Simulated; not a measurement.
# Rb2Al2F8, a composed functional: a self-consistent calculation at fixed positions

Program: an electronic-structure code (development build), plane waves with its own PAW datasets. The cell is disordered. It was generated, and needn't be a real material.

## Input

Lengths are in Å, energies in eV and positions fractional. Keys for the starting density, mixing and convergence are left out.

```yaml
crystal:
  lattice:
    - [5.483607, -0.893908, 0.609751]
    - [0.604168, 4.864492, -0.930112]
    - [0.621133, 0.011661, 6.687045]
  atoms:
    - { symbol: Rb, position: [0.934732, 0.422599, 0.560881] }
    - { symbol: Rb, position: [0.638835, 0.054811, 0.126995] }
    - { symbol: Al, position: [0.473545, 0.639287, 0.436017] }
    - { symbol: Al, position: [0.372103, 0.500643, 0.980149] }
    - { symbol: F, position: [0.043815, 0.630845, 0.935946] }
    - { symbol: F, position: [0.292527, 0.045817, 0.53237] }
    - { symbol: F, position: [0.361968, 0.828933, 0.748407] }
    - { symbol: F, position: [0.819749, 0.951191, 0.712931] }
    - { symbol: F, position: [0.156233, 0.743407, 0.255137] }
    - { symbol: F, position: [0.125905, 0.963074, 0.944858] }
    - { symbol: F, position: [0.445945, 0.187821, 0.721167] }
    - { symbol: F, position: [0.133248, 0.102463, 0.192071] }
kpoints:
  mp_grid: { grid: [4, 4, 3], shift: [0.5, 0.5, 0.5] }
magnetization:
  spin_polarized: false
scf:
  occupations: { method: fermi_dirac }
  lower_state_search: "off"
hamiltonian:
  pseudopotentials: { kind: paw }
  xc: { exchange: r2scan, correlation: pbe }
basis:
  ecutwfc: 500
```

## Result

- Free energy: -14101.5476 eV per cell, -1175.1290 eV per atom (its zero depends on the PAW datasets)
- Energy extrapolated to zero smearing: -14101.4965 eV per cell
- Valence electrons: 80
- k-points at the start of the run: 24
- Spin: not polarised

Electrons near each atom are the smooth valence density's integral over a sphere (radii in Å: Rb 1.40, Al 1.40, F 0.96). The spheres may overlap, only waves up to 11 Å⁻¹ are summed, and the values aren't ionic charges.

| Atom | Electrons |
|---|---|
| Rb 1 | 7.52 |
| Rb 2 | 7.52 |
| Al 3 | 1.61 |
| Al 4 | 1.62 |
| F 5 | 6.72 |
| F 6 | 6.68 |
| F 7 | 6.71 |
| F 8 | 6.68 |
| F 9 | 6.69 |
| F 10 | 6.58 |
| F 11 | 6.66 |
| F 12 | 6.63 |

Long-wave Fourier components of the smooth valence density, as its integral over the cell times exp(-iG·r), in electrons:

| h k l | d, Å | Re | Im |
|---|---|---|---|
| 0 0 1 | 6.491 | 3.51 | 10.1 |
| 1 0 0 | 5.476 | 8.97 | -17.5 |
| 0 1 0 | 4.913 | 22.7 | 4.52 |
| 1 0 1 | 4.649 | 2.75 | -7.62 |
| 0 1 -1 | 4.271 | 4.80 | 3.89 |
| 1 0 -1 | 3.837 | 8.63 | 4.39 |
| 1 -1 0 | 3.701 | -11.9 | -14.5 |
| 0 1 1 | 3.639 | 2.39 | 9.56 |
| 1 -1 1 | 3.638 | 3.11 | -2.76 |
| 1 1 0 | 3.614 | -0.45 | 0.56 |
| 0 0 2 | 3.246 | -8.99 | -9.94 |
| 1 1 1 | 3.165 | 4.53 | 3.22 |
| 1 1 -1 | 3.150 | 9.08 | 15.2 |
| 1 0 2 | 3.062 | 13.5 | 6.08 |

This state isn't known to be the ground state.
